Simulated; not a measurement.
# Cd6As4, a composed functional: a self-consistent calculation at fixed positions

Program: an electronic-structure code (development build), plane waves with its own PAW datasets. The cell is a known structure type with other elements put in, at an estimated volume. It was generated, and needn't be a real material.

## Input

Lengths are in Å, energies in eV and positions fractional. Keys for the starting density, mixing and convergence are left out.

```yaml
crystal:
  lattice:
    - [6.195898, 0.0, 0.0]
    - [0.0, 6.195898, 0.0]
    - [0.0, 0.0, 6.195898]
  atoms:
    - { symbol: Cd, position: [0.0, 0.5, 0.5] }
    - { symbol: Cd, position: [0.0, 0.5, 0.0] }
    - { symbol: Cd, position: [0.5, 0.0, 0.5] }
    - { symbol: Cd, position: [0.0, 0.0, 0.5] }
    - { symbol: Cd, position: [0.5, 0.0, 0.0] }
    - { symbol: Cd, position: [0.5, 0.5, 0.0] }
    - { symbol: As, position: [0.25, 0.25, 0.25] }
    - { symbol: As, position: [0.25, 0.75, 0.75] }
    - { symbol: As, position: [0.75, 0.75, 0.25] }
    - { symbol: As, position: [0.75, 0.25, 0.75] }
kpoints:
  mp_grid: { grid: [2, 2, 2], shift: [0, 0, 0] }
magnetization:
  spin_polarized: false
scf:
  occupations: { method: fermi_dirac, width: 0.0302 }
hamiltonian:
  pseudopotentials: { kind: paw }
  xc:
    exchange: pbe
    correlation: pbe
    exx: { coeff: 0.405, omega: 0.314 }
basis:
  ecutwfc: 420
```

## Result

The hybrid ran on the mesh above. Its free energy and density were then corrected to a 3×3×3 mesh, by adding the change that a PBE run showed between the two meshes.

- Free energy: -68993.5056 eV per cell, -6899.3506 eV per atom (its zero depends on the PAW datasets)
- Valence electrons: 180
- k-points at the start of the run: 4
- Spin: not polarised

Electrons near each atom are the smooth valence density's integral over a sphere (radii in Å: Cd 1.40, As 1.40). The spheres may overlap, only waves up to 11 Å⁻¹ are summed, and the values aren't ionic charges.

| Atom | Electrons |
|---|---|
| Cd 1 | 18.76 |
| Cd 2 | 18.76 |
| Cd 3 | 18.76 |
| Cd 4 | 18.76 |
| Cd 5 | 18.76 |
| Cd 6 | 18.76 |
| As 7 | 14.22 |
| As 8 | 14.22 |
| As 9 | 14.22 |
| As 10 | 14.22 |

Long-wave Fourier components of the smooth valence density, as its integral over the cell times exp(-iG·r), in electrons:

| h k l | d, Å | Re | Im |
|---|---|---|---|
| 0 1 1 | 4.381 | -32.2 | 0.00 |
| 0 1 -1 | 4.381 | -32.2 | 0.00 |
| 1 0 1 | 4.381 | -32.2 | 0.00 |
| 1 0 -1 | 4.381 | -32.2 | 0.00 |
| 1 1 0 | 4.381 | -32.2 | 0.00 |
| 1 -1 0 | 4.381 | -32.2 | 0.00 |
| 1 1 1 | 3.577 | 0.00 | 44.9 |
| 1 1 -1 | 3.577 | 0.00 | -44.9 |
| 1 -1 1 | 3.577 | 0.00 | -44.9 |
| 1 -1 -1 | 3.577 | 0.00 | 44.9 |
| 0 0 2 | 3.098 | 41.3 | 0.00 |
| 0 2 0 | 3.098 | 41.3 | 0.00 |
| 2 0 0 | 3.098 | 41.3 | 0.00 |
| 1 1 2 | 2.530 | -23.7 | 0.00 |

This state isn't known to be the ground state.
